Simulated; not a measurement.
# KORu, PBE: a self-consistent calculation at fixed positions

Program: an electronic-structure code (development build), plane waves with its own PAW datasets. The system is an isolated atom, molecule or cluster in a periodic box.

## Input

Lengths are in Å, energies in eV and positions fractional. Keys for the starting density, mixing and convergence are left out.

```yaml
crystal:
  lattice:
    - [16.341039, 0.0, 0.0]
    - [0.0, 16.341039, 0.0]
    - [0.0, 0.0, 16.341039]
  atoms:
    - { symbol: K, position: [0.5, 0.5, 0.5] }
    - { symbol: O, position: [0.366174161, 0.589450169, 0.440922623] }
    - { symbol: Ru, position: [0.325292639, 0.674707361, 0.5], spin: 2 }
kpoints:
  mp_grid: { grid: [1, 1, 1], shift: [0.0, 0.0, 0.0] }
magnetization:
  spin_polarized: true
scf:
  occupations: { method: gaussian, width: 0.0528 }
hamiltonian:
  pseudopotentials: { kind: paw }
  xc: pbe
total_charge: 1
basis:
  ecutwfc: 420
```

## Result

- Free energy: -7974.1256 eV per cell, -2658.0419 eV per atom (its zero depends on the PAW datasets)
- Energy extrapolated to zero smearing: -7974.1256 eV per cell
- Valence electrons: 30
- k-points at the start of the run: 1
- Spin: collinear
- Total spin moment of the cell: about 4.0 μB

Electrons near each atom are the smooth valence density's integral over a sphere (radii in Å: K 1.40, O 0.95, Ru 1.40). The spheres may overlap, only waves up to 11 Å⁻¹ are summed, and the values aren't ionic charges. The spin moments are the program's own, from other spheres that don't overlap.

| Atom | Electrons | Spin moment, μB |
|---|---|---|
| K 1 | 7.75 | 0.00 |
| O 2 | 5.51 | 0.51 |
| Ru 3 | 14.83 | 1.62 |

Long-wave Fourier components of the smooth valence density, as its integral over the cell times exp(-iG·r), in electrons:

| h k l | d, Å | Re | Im |
|---|---|---|---|
| 0 0 1 | 16.341 | -29.1 | -2.32 |
| 0 1 0 | 16.341 | -20.3 | 16.9 |
| 1 0 0 | 16.341 | -19.2 | -18.2 |
| 0 1 1 | 11.555 | 20.9 | -14.5 |
| 0 1 -1 | 11.555 | 18.4 | -18.3 |
| 1 0 1 | 11.555 | 16.9 | 19.1 |
| 1 0 -1 | 11.555 | 20.3 | 16.1 |
| 1 1 0 | 11.555 | 28.8 | 1.73 |
| 1 -1 0 | 11.555 | 0.26 | 18.4 |
| 1 1 1 | 9.434 | -27.3 | -3.76 |
| 1 1 -1 | 9.434 | -28.5 | 0.57 |
| 1 -1 1 | 9.434 | 2.00 | -18.0 |
| 1 -1 -1 | 9.434 | -2.41 | -17.3 |
| 0 0 2 | 8.171 | 26.5 | 4.15 |

This state isn't known to be the ground state.
